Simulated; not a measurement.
# Co2Fe4O8, r2SCAN: a self-consistent calculation at fixed positions

Program: an electronic-structure code (development build), plane waves with its own PAW datasets. The cell is a known structure type with other elements put in, at an estimated volume. It was generated, and needn't be a real material.

## Input

Lengths are in Å, energies in eV and positions fractional. Keys for the starting density, mixing and convergence are left out.

```yaml
crystal:
  lattice:
    - [0.0, 4.08609032, 4.08609032]
    - [4.08609032, 0.0, 4.08609032]
    - [4.08609032, 4.08609032, 0.0]
  atoms:
    - { symbol: Co, position: [0.0, 0.0, 0.0] }
    - { symbol: Co, position: [0.25, 0.25, 0.25] }
    - { symbol: Fe, position: [0.625, 0.625, 0.625] }
    - { symbol: Fe, position: [0.125, 0.625, 0.625] }
    - { symbol: Fe, position: [0.625, 0.625, 0.125] }
    - { symbol: Fe, position: [0.625, 0.125, 0.625] }
    - { symbol: O, position: [0.38, 0.38, 0.38] }
    - { symbol: O, position: [0.39, 0.87, 0.87] }
    - { symbol: O, position: [0.38, 0.38, 0.86] }
    - { symbol: O, position: [0.87, 0.39, 0.87] }
    - { symbol: O, position: [0.86, 0.38, 0.38] }
    - { symbol: O, position: [0.87, 0.87, 0.87] }
    - { symbol: O, position: [0.38, 0.86, 0.38] }
    - { symbol: O, position: [0.87, 0.87, 0.39] }
kpoints:
  mp_grid: { grid: [4, 4, 4], shift: [0.0, 0.0, 0.0] }
magnetization:
  spin_polarized: false
scf:
  occupations: { method: cold, width: 0.0554 }
  lower_state_search: "off"
hamiltonian:
  pseudopotentials: { kind: paw }
  xc: r2scan
basis:
  ecutwfc: 500
```

## Result

- Free energy: -32748.2878 eV per cell, -2339.1634 eV per atom (its zero depends on the PAW datasets)
- Energy extrapolated to zero smearing: -32748.2881 eV per cell
- Valence electrons: 146
- k-points at the start of the run: 8
- Spin: not polarised

Electrons near each atom are the smooth valence density's integral over a sphere (radii in Å: Co 1.39, Fe 1.40, O 0.95). The spheres may overlap, only waves up to 11 Å⁻¹ are summed, and the values aren't ionic charges.

| Atom | Electrons |
|---|---|
| Co 1 | 17.61 |
| Co 2 | 17.61 |
| Fe 3 | 16.27 |
| Fe 4 | 16.27 |
| Fe 5 | 16.27 |
| Fe 6 | 16.27 |
| O 7 | 5.72 |
| O 8 | 5.72 |
| O 9 | 5.72 |
| O 10 | 5.72 |
| O 11 | 5.72 |
| O 12 | 5.72 |
| O 13 | 5.72 |
| O 14 | 5.72 |

Long-wave Fourier components of the smooth valence density, as its integral over the cell times exp(-iG·r), in electrons:

| h k l | d, Å | Re | Im |
|---|---|---|---|
| 0 1 0 | 4.718 | -6.03 | 6.03 |
| 1 0 0 | 4.718 | -6.03 | 6.03 |
| 0 0 1 | 4.718 | -6.03 | 6.03 |
| 1 1 1 | 4.718 | -6.03 | -6.03 |
| 0 1 -1 | 2.889 | 24.5 | 0.00 |
| 1 0 -1 | 2.889 | 24.5 | 0.00 |
| 1 1 2 | 2.889 | 24.5 | 0.00 |
| 1 2 1 | 2.889 | 24.5 | 0.00 |
| 1 -1 0 | 2.889 | 24.5 | 0.00 |
| 2 1 1 | 2.889 | 24.5 | 0.00 |
| 0 2 1 | 2.464 | 25.1 | 25.1 |
| 1 -1 1 | 2.464 | 25.1 | -25.1 |
| 1 -1 -1 | 2.464 | 25.1 | 25.1 |
| 2 0 1 | 2.464 | 25.1 | 25.1 |

This state isn't known to be the ground state.
